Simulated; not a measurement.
# P2Bi2F2Ca2, a composed functional: a self-consistent calculation at fixed positions

Program: an electronic-structure code (development build), plane waves with its own PAW datasets. The cell is a known structure type with other elements put in, at an estimated volume. It was generated, and needn't be a real material.

## Input

Lengths are in Å, energies in eV and positions fractional. Keys for the starting density, mixing and convergence are left out.

```yaml
crystal:
  lattice:
    - [2.777909, 2.777909, 0.0]
    - [2.777909, -2.777909, 0.0]
    - [0.0, 0.0, -14.086486]
  atoms:
    - { symbol: P, position: [0.25, 0.25, 0.0] }
    - { symbol: P, position: [0.75, 0.75, 0.0] }
    - { symbol: Bi, position: [0.25, 0.75, 0.9051] }
    - { symbol: Bi, position: [0.75, 0.25, 0.0949] }
    - { symbol: F, position: [0.25, 0.25, 0.5] }
    - { symbol: F, position: [0.75, 0.75, 0.5] }
    - { symbol: Ca, position: [0.25, 0.75, 0.5994] }
    - { symbol: Ca, position: [0.75, 0.25, 0.4006] }
kpoints:
  mp_grid: { grid: [3, 3, 1], shift: [0, 0, 0] }
magnetization:
  spin_polarized: false
scf:
  occupations: { method: fermi_dirac }
hamiltonian:
  pseudopotentials: { kind: paw }
  xc: { exchange: pbe, correlation: pbe, exx: { coeff: 0.173 } }
basis:
  ecutwfc: 420
```

## Result

The hybrid ran on the mesh above. Its free energy and density were then corrected to a 5×5×2 mesh, by adding the change that a PBE run showed between the two meshes.

- Free energy: -31555.0094 eV per cell, -3944.3762 eV per atom (its zero depends on the PAW datasets)
- Valence electrons: 74
- k-points at the start of the run: 3
- Spin: not polarised

Electrons near each atom are the smooth valence density's integral over a sphere (radii in Å: P 1.39, Bi 1.40, F 0.96, Ca 1.40). The spheres may overlap, only waves up to 11 Å⁻¹ are summed, and the values aren't ionic charges.

| Atom | Electrons |
|---|---|
| P 1 | 5.38 |
| P 2 | 5.38 |
| Bi 3 | 13.37 |
| Bi 4 | 13.37 |
| F 5 | 6.74 |
| F 6 | 6.74 |
| Ca 7 | 8.30 |
| Ca 8 | 8.30 |

Long-wave Fourier components of the smooth valence density, as its integral over the cell times exp(-iG·r), in electrons:

| h k l | d, Å | Re | Im |
|---|---|---|---|
| 0 0 1 | 14.086 | 4.11 | 0.00 |
| 0 0 2 | 7.043 | 36.8 | 0.00 |
| 0 0 3 | 4.696 | -6.65 | 0.00 |
| 0 1 1 | 3.784 | -18.5 | 0.00 |
| 0 1 -1 | 3.784 | 18.5 | 0.00 |
| 1 0 1 | 3.784 | 18.5 | 0.00 |
| 1 0 -1 | 3.784 | -18.5 | 0.00 |
| 0 0 4 | 3.522 | -6.45 | 0.00 |
| 0 1 2 | 3.431 | -5.19 | 0.00 |
| 0 1 -2 | 3.431 | 5.19 | 0.00 |
| 1 0 2 | 3.431 | 5.19 | 0.00 |
| 1 0 -2 | 3.431 | -5.19 | 0.00 |
| 0 1 3 | 3.013 | -26.2 | 0.00 |
| 0 1 -3 | 3.013 | 26.2 | 0.00 |

This state isn't known to be the ground state.
